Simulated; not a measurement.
# Co2Sb2S2, a composed functional: a self-consistent calculation at fixed positions

Program: an electronic-structure code (development build), plane waves with its own PAW datasets. The cell is strained, with displaced atoms. It was generated, and needn't be a real material.

## Input

Lengths are in Å, energies in eV and positions fractional. Keys for the starting density, mixing and convergence are left out.

```yaml
crystal:
  lattice:
    - [4.8921, 0.005732, 0.0095]
    - [0.006883, 5.927589, -0.000945]
    - [0.007034, -0.000583, 3.630223]
  atoms:
    - { symbol: Co, position: [0.263974, 0.995339, 0.995548] }
    - { symbol: Co, position: [0.714788, 0.507618, 0.495906] }
    - { symbol: Sb, position: [0.031521, 0.36559, 0.023512] }
    - { symbol: Sb, position: [0.962932, 0.879186, 0.511059] }
    - { symbol: S, position: [0.4476, 0.638704, 0.993284] }
    - { symbol: S, position: [0.552878, 0.144517, 0.508628] }
kpoints:
  mp_grid: { grid: [4, 3, 5], shift: [0.5, 0.5, 0.0] }
magnetization:
  spin_polarized: false
scf:
  occupations: { method: fermi_dirac }
  lower_state_search: "off"
hamiltonian:
  pseudopotentials: { kind: paw }
  xc: { exchange: r2scan, correlation: pbesol }
basis:
  ecutwfc: 500
```

## Result

- Free energy: -25107.7575 eV per cell, -4184.6262 eV per atom (its zero depends on the PAW datasets)
- Energy extrapolated to zero smearing: -25107.7480 eV per cell
- Valence electrons: 76
- k-points at the start of the run: 30
- Spin: not polarised

Electrons near each atom are the smooth valence density's integral over a sphere (radii in Å: Co 1.39, Sb 1.40, S 1.32). The spheres may overlap, only waves up to 11 Å⁻¹ are summed, and the values aren't ionic charges.

| Atom | Electrons |
|---|---|
| Co 1 | 17.09 |
| Co 2 | 17.05 |
| Sb 3 | 13.19 |
| Sb 4 | 13.24 |
| S 5 | 5.46 |
| S 6 | 5.45 |

Long-wave Fourier components of the smooth valence density, as its integral over the cell times exp(-iG·r), in electrons:

| h k l | d, Å | Re | Im |
|---|---|---|---|
| 0 1 0 | 5.928 | 0.65 | 0.35 |
| 1 0 0 | 4.892 | 10.4 | 0.11 |
| 1 1 0 | 3.777 | 0.85 | -23.8 |
| 1 -1 0 | 3.769 | 4.16 | -22.3 |
| 0 0 1 | 3.630 | -0.08 | -0.43 |
| 0 1 -1 | 3.096 | 11.1 | -11.0 |
| 0 1 1 | 3.095 | 8.34 | -6.90 |
| 0 2 0 | 2.964 | 23.5 | 12.0 |
| 1 0 1 | 2.921 | 1.93 | -30.8 |
| 1 0 -1 | 2.910 | 1.36 | -29.0 |
| 1 1 1 | 2.621 | -11.9 | -13.1 |
| 1 -1 1 | 2.619 | -11.3 | 14.1 |
| 1 1 -1 | 2.614 | -9.49 | -15.4 |
| 1 -1 -1 | 2.610 | -13.9 | 12.3 |

This state isn't known to be the ground state.
